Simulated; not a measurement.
# Y2Hg6, r2SCAN: a self-consistent calculation at fixed positions

Program: an electronic-structure code (development build), plane waves with its own PAW datasets. The cell is a slab in vacuum. It was generated, and needn't be a real material.

## Input

Lengths are in Å, energies in eV and positions fractional. Keys for the starting density, mixing and convergence are left out.

```yaml
crystal:
  lattice:
    - [6.345712, 0.0, 0.0]
    - [0.038758, -4.779885, 0.0]
    - [0.0, 0.0, 13.382055]
  atoms:
    - { symbol: "Y", position: [0.782247, 0.259267, 0.349482] }
    - { symbol: "Y", position: [0.77711, 0.794123, 0.072587] }
    - { symbol: Hg, position: [0.99156, 0.237932, 0.146829] }
    - { symbol: Hg, position: [0.271048, 0.768081, 0.07959] }
    - { symbol: Hg, position: [0.496051, 0.269814, 0.136709] }
    - { symbol: Hg, position: [0.480212, 0.70655, 0.284708] }
    - { symbol: Hg, position: [0.248307, 0.25589, 0.358749] }
    - { symbol: Hg, position: [0.999193, 0.745596, 0.287642] }
kpoints:
  mp_grid: { grid: [3, 4, 1], shift: [0.5, 0.5, 0.0] }
magnetization:
  spin_polarized: false
scf:
  occupations: { method: cold, width: 0.2426 }
  lower_state_search: "off"
hamiltonian:
  pseudopotentials: { kind: paw }
  xc: r2scan
basis:
  ecutwfc: 500
```

## Result

- Free energy: -90685.3422 eV per cell, -11335.6678 eV per atom (its zero depends on the PAW datasets)
- Energy extrapolated to zero smearing: -90685.3377 eV per cell
- Valence electrons: 142
- k-points at the start of the run: 6
- Spin: not polarised

Electrons near each atom are the smooth valence density's integral over a sphere (radii in Å: Y 1.40, Hg 1.40). The spheres may overlap, only waves up to 11 Å⁻¹ are summed, and the values aren't ionic charges.

| Atom | Electrons |
|---|---|
| Y 1 | 8.82 |
| Y 2 | 8.81 |
| Hg 3 | 18.76 |
| Hg 4 | 18.65 |
| Hg 5 | 18.69 |
| Hg 6 | 18.68 |
| Hg 7 | 18.64 |
| Hg 8 | 18.75 |

Long-wave Fourier components of the smooth valence density, as its integral over the cell times exp(-iG·r), in electrons:

| h k l | d, Å | Re | Im |
|---|---|---|---|
| 0 0 1 | 13.382 | 23.8 | -106 |
| 0 0 2 | 6.691 | -31.2 | -15.5 |
| 1 0 0 | 6.346 | 1.28 | -20.0 |
| 1 0 1 | 5.734 | -15.8 | -2.62 |
| 1 0 -1 | 5.734 | 9.66 | 1.12 |
| 0 1 0 | 4.780 | -2.77 | -0.84 |
| 1 0 2 | 4.604 | -0.09 | 1.30 |
| 1 0 -2 | 4.604 | -5.50 | -5.52 |
| 0 1 1 | 4.501 | 2.78 | 11.6 |
| 0 1 -1 | 4.501 | 6.24 | 3.22 |
| 0 0 3 | 4.461 | 15.8 | -22.6 |
| 0 1 2 | 3.889 | 2.92 | -8.03 |
| 0 1 -2 | 3.889 | 9.54 | 1.99 |
| 1 1 0 | 3.833 | 8.62 | -0.93 |

This state isn't known to be the ground state.
